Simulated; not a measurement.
# Cr2O4, PBE +U with spin-orbit coupling: a self-consistent calculation at fixed positions

Program: an electronic-structure code (development build), plane waves with its own PAW datasets. The cell is a known structure type with other elements put in, at an estimated volume. It was generated, and needn't be a real material.

## Input

Lengths are in Å, energies in eV and positions fractional. Keys for the starting density, mixing and convergence are left out.

```yaml
crystal:
  lattice:
    - [4.4135653, 0.0, 0.0]
    - [0.0, 4.4135653, 0.0]
    - [0.0, 0.0, 2.90126455]
  atoms:
    - { symbol: Cr, position: [0.0, 0.0, 0.0] }
    - { symbol: Cr, position: [0.5, 0.5, 0.5] }
    - { symbol: O, position: [0.304, 0.304, 0.0] }
    - { symbol: O, position: [0.696, 0.696, 0.0] }
    - { symbol: O, position: [0.804, 0.196, 0.5] }
    - { symbol: O, position: [0.196, 0.804, 0.5] }
kpoints:
  mp_grid: { grid: [4, 4, 6], shift: [0.5, 0.5, 0.5] }
magnetization:
  noncollinear: true
  spin_orbit: true
scf:
  occupations: { method: gaussian, width: 0.0337 }
hamiltonian:
  pseudopotentials: { kind: paw_fr }
  xc: pbe
  hubbard:
    projectors: all-electron-ortho-atomic
    sites: [{ species: Cr, l: d, u: 7.57, j: 0.44 }]
basis:
  ecutwfc: 420
```

## Result

- Free energy: -9012.3508 eV per cell, -1502.0585 eV per atom (its zero depends on the PAW datasets)
- Energy extrapolated to zero smearing: -9012.3508 eV per cell
- Valence electrons: 52
- k-points at the start of the run: 9
- Spin: spinor wavefunctions, with every site's spin moment under 0.01 μB

Electrons near each atom are the smooth valence density's integral over a sphere (radii in Å: Cr 1.40, O 0.95). The spheres may overlap, only waves up to 11 Å⁻¹ are summed, and the values aren't ionic charges.

| Atom | Electrons |
|---|---|
| Cr 1 | 14.68 |
| Cr 2 | 14.68 |
| O 3 | 5.79 |
| O 4 | 5.79 |
| O 5 | 5.79 |
| O 6 | 5.79 |

Eigenvalues of the Hubbard occupation matrices (spin and orbital together):

- Cr 1 3d: 0.14 0.14 0.22 0.22 0.36 0.36 0.39 0.39 0.98 0.98
- Cr 2 3d: 0.14 0.14 0.22 0.22 0.36 0.36 0.39 0.39 0.98 0.98

Long-wave Fourier components of the smooth valence density, as its integral over the cell times exp(-iG·r), in electrons:

| h k l | d, Å | Re | Im |
|---|---|---|---|
| 1 1 0 | 3.121 | 20.7 | 0.00 |
| 1 -1 0 | 3.121 | 20.7 | 0.00 |
| 0 1 1 | 2.424 | 10.6 | 0.00 |
| 0 1 -1 | 2.424 | 10.6 | 0.00 |
| 1 0 1 | 2.424 | 10.6 | 0.00 |
| 1 0 -1 | 2.424 | 10.6 | 0.00 |
| 0 2 0 | 2.207 | 3.80 | 0.00 |
| 2 0 0 | 2.207 | 3.80 | 0.00 |
| 1 1 1 | 2.125 | -11.7 | 0.00 |
| 1 1 -1 | 2.125 | -11.7 | 0.00 |
| 1 -1 1 | 2.125 | 11.7 | 0.00 |
| 1 -1 -1 | 2.125 | 11.7 | 0.00 |
| 1 2 0 | 1.974 | 7.14 | 0.00 |
| 1 -2 0 | 1.974 | -7.14 | 0.00 |

A later search on this cell and these settings reached a state 668 meV per atom lower, so the state above isn't the ground state.
